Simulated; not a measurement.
# O4Li2Cr2, a composed functional: a self-consistent calculation at fixed positions

Program: an electronic-structure code (development build), plane waves with its own PAW datasets. The cell is a slab in vacuum. It was generated, and needn't be a real material.

## Input

Lengths are in Å, energies in eV and positions fractional. Keys for the starting density, mixing and convergence are left out.

```yaml
crystal:
  lattice:
    - [2.832363, 0.0, 0.0]
    - [-1.400131, 2.542066, 0.0]
    - [0.0, 0.0, 24.536859]
  atoms:
    - { symbol: O, position: [0.154302, 0.85267, 0.071197] }
    - { symbol: O, position: [0.856976, 0.237719, 0.270463] }
    - { symbol: O, position: [0.488095, 0.51503, 0.177021] }
    - { symbol: O, position: [0.216747, 0.902534, 0.389049] }
    - { symbol: Li, position: [0.824051, 0.207162, 0.129843] }
    - { symbol: Li, position: [0.541841, 0.593109, 0.327932] }
    - { symbol: Cr, position: [0.462097, 0.549683, 0.022098] }
    - { symbol: Cr, position: [0.171359, 0.873927, 0.224156] }
kpoints:
  mp_grid: { grid: [7, 7, 1], shift: [0.0, 0.0, 0.0] }
magnetization:
  spin_polarized: false
scf:
  occupations: { method: fermi_dirac }
  lower_state_search: "off"
hamiltonian:
  pseudopotentials: { kind: paw }
  xc: { exchange: r2scan, correlation: pbe }
basis:
  ecutwfc: 500
```

## Result

- Free energy: -9446.6304 eV per cell, -1180.8288 eV per atom (its zero depends on the PAW datasets)
- Energy extrapolated to zero smearing: -9446.4999 eV per cell
- Valence electrons: 58
- k-points at the start of the run: 25
- Spin: not polarised

Electrons near each atom are the smooth valence density's integral over a sphere (radii in Å: O 0.95, Li 1.40, Cr 1.40). The spheres may overlap, only waves up to 11 Å⁻¹ are summed, and the values aren't ionic charges.

| Atom | Electrons |
|---|---|
| O 1 | 5.69 |
| O 2 | 5.74 |
| O 3 | 5.78 |
| O 4 | 5.21 |
| Li 5 | 3.43 |
| Li 6 | 2.95 |
| Cr 7 | 13.32 |
| Cr 8 | 14.01 |

Long-wave Fourier components of the smooth valence density, as the integral over the cell of the density times exp(-iG·r), in electrons:

| h k l | d, Å | Re | Im |
|---|---|---|---|
| 0 0 1 | 24.537 | 19.3 | -38.1 |
| 0 0 2 | 12.268 | -6.06 | -10.5 |
| 0 0 3 | 8.179 | 7.06 | 0.52 |
| 0 0 4 | 6.134 | 13.9 | -1.92 |
| 0 0 5 | 4.907 | 17.1 | -15.1 |
| 0 0 6 | 4.090 | -2.29 | -19.5 |
| 0 0 7 | 3.505 | -3.73 | -2.31 |
| 0 0 8 | 3.067 | 4.88 | -5.66 |
| 0 0 9 | 2.726 | 0.09 | -6.46 |
| 0 1 0 | 2.542 | -1.03 | 9.41 |
| 0 1 1 | 2.529 | -2.80 | 0.17 |
| 0 1 -1 | 2.529 | -12.7 | 7.11 |
| 0 1 2 | 2.489 | -6.18 | 5.38 |
| 0 1 -2 | 2.489 | -9.58 | -0.81 |

This state isn't known to be the ground state. Spin polarisation was switched off, and a magnetic state may lie much lower.
